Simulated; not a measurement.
# Li2Ge2Ni2, PBE with spin-orbit coupling: a self-consistent calculation at fixed positions

Program: an electronic-structure code (development build), plane waves with its own PAW datasets. The cell is a known structure type with other elements put in, at an estimated volume. It was generated, and needn't be a real material.

## Input

Lengths are in Å, energies in eV and positions fractional. Keys for the starting density, mixing and convergence are left out.

```yaml
crystal:
  lattice:
    - [3.81850124, 0.0, 0.0]
    - [0.0, 3.81850124, 0.0]
    - [0.0, 0.0, 6.81076069]
  atoms:
    - { symbol: Li, position: [0.25, 0.25, 0.618] }
    - { symbol: Li, position: [0.75, 0.75, 0.382] }
    - { symbol: Ge, position: [0.25, 0.25, 0.217] }
    - { symbol: Ge, position: [0.75, 0.75, 0.783] }
    - { symbol: Ni, position: [0.75, 0.25, 0.0], spin: 2, spin_axis: [0.0, 0.0, 1.0] }
    - { symbol: Ni, position: [0.25, 0.75, 0.0], spin: 2, spin_axis: [0.0, 0.0, 1.0] }
kpoints:
  mp_grid: { grid: [5, 5, 3], shift: [0.0, 0.0, 0.5] }
magnetization:
  noncollinear: true
  spin_orbit: true
scf:
  occupations: { method: fermi_dirac }
hamiltonian:
  pseudopotentials: { kind: paw_fr }
  xc: pbe
basis:
  ecutwfc: 420
```

## Result

- Free energy: -20681.2870 eV per cell, -3446.8812 eV per atom (its zero depends on the PAW datasets)
- Energy extrapolated to zero smearing: -20681.2234 eV per cell
- Valence electrons: 70
- k-points at the start of the run: 12
- Spin: spinor wavefunctions, with every site's spin moment under 0.01 μB

Electrons near each atom are the smooth valence density's integral over a sphere (radii in Å: Li 1.40, Ge 1.40, Ni 1.38). The spheres may overlap, only waves up to 11 Å⁻¹ are summed, and the values aren't ionic charges.

| Atom | Electrons |
|---|---|
| Li 1 | 2.59 |
| Li 2 | 2.59 |
| Ge 3 | 12.99 |
| Ge 4 | 12.99 |
| Ni 5 | 17.68 |
| Ni 6 | 17.68 |

Long-wave Fourier components of the smooth valence density, as its integral over the cell times exp(-iG·r), in electrons:

| h k l | d, Å | Re | Im |
|---|---|---|---|
| 0 0 1 | 6.811 | 35.3 | 0.00 |
| 0 0 2 | 3.405 | 10.2 | 0.00 |
| 0 1 1 | 3.331 | -17.4 | 0.00 |
| 0 1 -1 | 3.331 | 17.4 | 0.00 |
| 1 0 1 | 3.331 | -17.4 | 0.00 |
| 1 0 -1 | 3.331 | 17.4 | 0.00 |
| 1 1 0 | 2.700 | 4.13 | 0.00 |
| 1 -1 0 | 2.700 | -4.13 | 0.00 |
| 0 1 2 | 2.542 | -10.3 | 0.00 |
| 0 1 -2 | 2.542 | 10.3 | 0.00 |
| 1 0 2 | 2.542 | -10.3 | 0.00 |
| 1 0 -2 | 2.542 | 10.3 | 0.00 |
| 1 1 1 | 2.510 | 23.5 | 0.00 |
| 1 1 -1 | 2.510 | 23.5 | 0.00 |

This state isn't known to be the ground state.
